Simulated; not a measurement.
# KCu2Se2, PBE: a self-consistent calculation at fixed positions

Program: an electronic-structure code (development build), plane waves with its own PAW datasets. The cell matches entry 1533603 of the Crystallography Open Database, at 0.981 times its volume per atom.

## Input

Lengths are in Å, energies in eV and positions fractional. Keys for the starting density, mixing and convergence are left out.

```yaml
crystal:
  lattice:
    - [-2.809408, 2.823321, 0.0]
    - [2.809408, 0.0, 6.779052]
    - [2.809408, 2.823321, 0.0]
  atoms:
    - { symbol: K, position: [0.5, 1.0, 0.5] }
    - { symbol: Cu, position: [0.25, 0.5, 0.25] }
    - { symbol: Cu, position: [0.75, 0.5, 0.75] }
    - { symbol: Se, position: [0.1428, 0.2856, 0.8572] }
    - { symbol: Se, position: [0.8572, 0.7144, 0.1428] }
kpoints:
  mp_grid: { grid: [5, 3, 5], shift: [0.0, 0.0, 0.0] }
magnetization:
  spin_polarized: false
scf:
  occupations: { method: fermi_dirac }
  lower_state_search: "off"
hamiltonian:
  pseudopotentials: { kind: paw }
  xc: pbe
basis:
  ecutwfc: 420
```

## Result

- Free energy: -25729.0199 eV per cell, -5145.8040 eV per atom (its zero depends on the PAW datasets)
- Energy extrapolated to zero smearing: -25728.9791 eV per cell
- Valence electrons: 79
- k-points at the start of the run: 24
- Spin: not polarised

Electrons near each atom are the smooth valence density's integral over a sphere (radii in Å: K 1.40, Cu 1.40, Se 1.40). The spheres may overlap, only waves up to 11 Å⁻¹ are summed, and the values aren't ionic charges.

| Atom | Electrons |
|---|---|
| K 1 | 7.78 |
| Cu 2 | 18.57 |
| Cu 3 | 18.57 |
| Se 4 | 15.11 |
| Se 5 | 15.11 |

Long-wave Fourier components of the smooth valence density, as its integral over the cell times exp(-iG·r), in electrons:

| h k l | d, Å | Re | Im |
|---|---|---|---|
| 0 1 0 | 6.779 | -34.5 | 0.00 |
| 0 0 1 | 3.821 | 9.51 | 0.00 |
| 0 1 1 | 3.821 | 9.51 | 0.00 |
| 1 0 0 | 3.821 | 9.51 | 0.00 |
| 1 -1 0 | 3.821 | 9.51 | 0.00 |
| 0 2 0 | 3.389 | 15.0 | 0.00 |
| 0 1 -1 | 2.988 | -24.5 | 0.00 |
| 0 2 1 | 2.988 | -24.5 | 0.00 |
| 1 1 0 | 2.988 | -24.5 | 0.00 |
| 1 -2 0 | 2.988 | -24.5 | 0.00 |
| 1 0 1 | 2.823 | -2.60 | 0.00 |
| 1 -1 -1 | 2.809 | -2.63 | 0.00 |
| 1 1 1 | 2.606 | 27.2 | 0.00 |
| 1 -1 1 | 2.606 | 27.2 | 0.00 |

This state isn't known to be the ground state.
